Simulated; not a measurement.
# Si2OK2Ge2, r2SCAN: a self-consistent calculation at fixed positions

Program: an electronic-structure code (development build), plane waves with its own PAW datasets. The cell is a known structure type with other elements put in, at an estimated volume. It was generated, and needn't be a real material.

## Input

Lengths are in Å, energies in eV and positions fractional. Keys for the starting density, mixing and convergence are left out.

```yaml
crystal:
  lattice:
    - [2.674321, 4.632058, 0.0]
    - [-2.674321, 4.632058, 0.0]
    - [0.0, 0.0, 7.210693]
  atoms:
    - { symbol: Si, position: [0.0, 0.0, 0.28] }
    - { symbol: Si, position: [0.0, 0.0, 0.72] }
    - { symbol: O, position: [0.0, 0.0, 0.5] }
    - { symbol: K, position: [0.3333, 0.3334, 0.5] }
    - { symbol: K, position: [0.6667, 0.6666, 0.5] }
    - { symbol: Ge, position: [0.3333, 0.3334, 0.0] }
    - { symbol: Ge, position: [0.6667, 0.6666, 0.0] }
kpoints:
  mp_grid: { grid: [4, 4, 3], shift: [0.0, 0.0, 0.0] }
magnetization:
  spin_polarized: false
scf:
  occupations: { method: fermi_dirac }
  lower_state_search: "off"
hamiltonian:
  pseudopotentials: { kind: paw }
  xc: r2scan
basis:
  ecutwfc: 500
```

## Result

- Free energy: -13533.2083 eV per cell, -1933.3155 eV per atom (its zero depends on the PAW datasets)
- Energy extrapolated to zero smearing: -13533.1453 eV per cell
- Valence electrons: 60
- k-points at the start of the run: 14
- Spin: not polarised

Electrons near each atom are the smooth valence density's integral over a sphere (radii in Å: Si 1.40, O 0.95, K 1.40, Ge 1.40). The spheres may overlap, only waves up to 11 Å⁻¹ are summed, and the values aren't ionic charges.

| Atom | Electrons |
|---|---|
| Si 1 | 4.14 |
| Si 2 | 4.14 |
| O 3 | 6.03 |
| K 4 | 7.91 |
| K 5 | 7.91 |
| Ge 6 | 12.43 |
| Ge 7 | 12.43 |

Long-wave Fourier components of the smooth valence density, as its integral over the cell times exp(-iG·r), in electrons:

| h k l | d, Å | Re | Im |
|---|---|---|---|
| 0 0 1 | 7.211 | 3.57 | 0.00 |
| 0 1 0 | 4.632 | -8.47 | 0.00 |
| 1 0 0 | 4.632 | -8.45 | 0.00 |
| 1 1 0 | 4.632 | -8.45 | 0.00 |
| 0 1 1 | 3.897 | -10.5 | 0.00 |
| 0 1 -1 | 3.897 | -10.5 | 0.00 |
| 1 0 1 | 3.897 | -10.5 | 0.00 |
| 1 0 -1 | 3.897 | -10.5 | 0.00 |
| 1 1 1 | 3.897 | -10.5 | 0.00 |
| 1 1 -1 | 3.897 | -10.5 | 0.00 |
| 0 0 2 | 3.605 | 33.9 | 0.00 |
| 0 1 2 | 2.845 | -11.4 | 0.00 |
| 0 1 -2 | 2.845 | -11.4 | 0.00 |
| 1 0 2 | 2.845 | -11.4 | 0.00 |

This state isn't known to be the ground state.
